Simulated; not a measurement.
# Pd6Cd2, r2SCAN: a self-consistent calculation at fixed positions

Program: an electronic-structure code (development build), plane waves with its own PAW datasets. The cell is a known structure type with other elements put in, at an estimated volume. It was generated, and needn't be a real material.

## Input

Lengths are in Å, energies in eV and positions fractional. Keys for the starting density, mixing and convergence are left out.

```yaml
crystal:
  lattice:
    - [0.0, 0.0, 6.23278]
    - [5.018634, -3.553778, 3.11639]
    - [5.018634, 3.553778, -3.11639]
  atoms:
    - { symbol: Pd, position: [0.5, 0.0, 0.5] }
    - { symbol: Pd, position: [0.0, 0.0, 0.5] }
    - { symbol: Pd, position: [0.5, 0.5, 0.0] }
    - { symbol: Pd, position: [0.0, 0.5, 0.0] }
    - { symbol: Cd, position: [0.5, 0.0, 0.0] }
    - { symbol: Pd, position: [0.5, 0.5, 0.5] }
    - { symbol: Pd, position: [0.0, 0.5, 0.5] }
    - { symbol: Cd, position: [0.0, 0.0, 0.0] }
kpoints:
  mp_grid: { grid: [4, 3, 3], shift: [0.5, 0.5, 0.5] }
magnetization:
  spin_polarized: false
scf:
  occupations: { method: methfessel_paxton, width: 0.0739 }
  lower_state_search: "off"
hamiltonian:
  pseudopotentials: { kind: paw }
  xc: r2scan
basis:
  ecutwfc: 500
```

## Result

- Free energy: -58442.5388 eV per cell, -7305.3174 eV per atom (its zero depends on the PAW datasets)
- Energy extrapolated to zero smearing: -58442.5376 eV per cell
- Valence electrons: 148
- k-points at the start of the run: 12
- Spin: not polarised

Electrons near each atom are the smooth valence density's integral over a sphere (radii in Å: Pd 1.40, Cd 1.40). The spheres may overlap, only waves up to 11 Å⁻¹ are summed, and the values aren't ionic charges.

| Atom | Electrons |
|---|---|
| Pd 1 | 16.87 |
| Pd 2 | 16.87 |
| Pd 3 | 16.87 |
| Pd 4 | 16.87 |
| Cd 5 | 18.47 |
| Pd 6 | 16.85 |
| Pd 7 | 16.85 |
| Cd 8 | 18.47 |

Long-wave Fourier components of the smooth valence density, as its integral over the cell times exp(-iG·r), in electrons:

| h k l | d, Å | Re | Im |
|---|---|---|---|
| 0 0 1 | 5.801 | 3.45 | 0.00 |
| 0 1 0 | 5.801 | 3.45 | 0.00 |
| 0 1 1 | 5.019 | 3.37 | 0.00 |
| 0 1 -1 | 3.554 | 3.42 | 0.00 |
| 2 1 -1 | 3.116 | 3.45 | 0.00 |
| 0 1 2 | 3.027 | 3.48 | 0.00 |
| 0 2 1 | 3.027 | 3.48 | 0.00 |
| 0 0 2 | 2.900 | 94.3 | 0.00 |
| 0 2 0 | 2.900 | 94.3 | 0.00 |
| 2 0 -1 | 2.745 | 3.55 | 0.00 |
| 2 1 0 | 2.745 | 3.55 | 0.00 |
| 2 1 -2 | 2.745 | 3.52 | 0.00 |
| 2 2 -1 | 2.745 | 3.52 | 0.00 |
| 2 0 -2 | 2.647 | 87.3 | 0.00 |

This state isn't known to be the ground state.
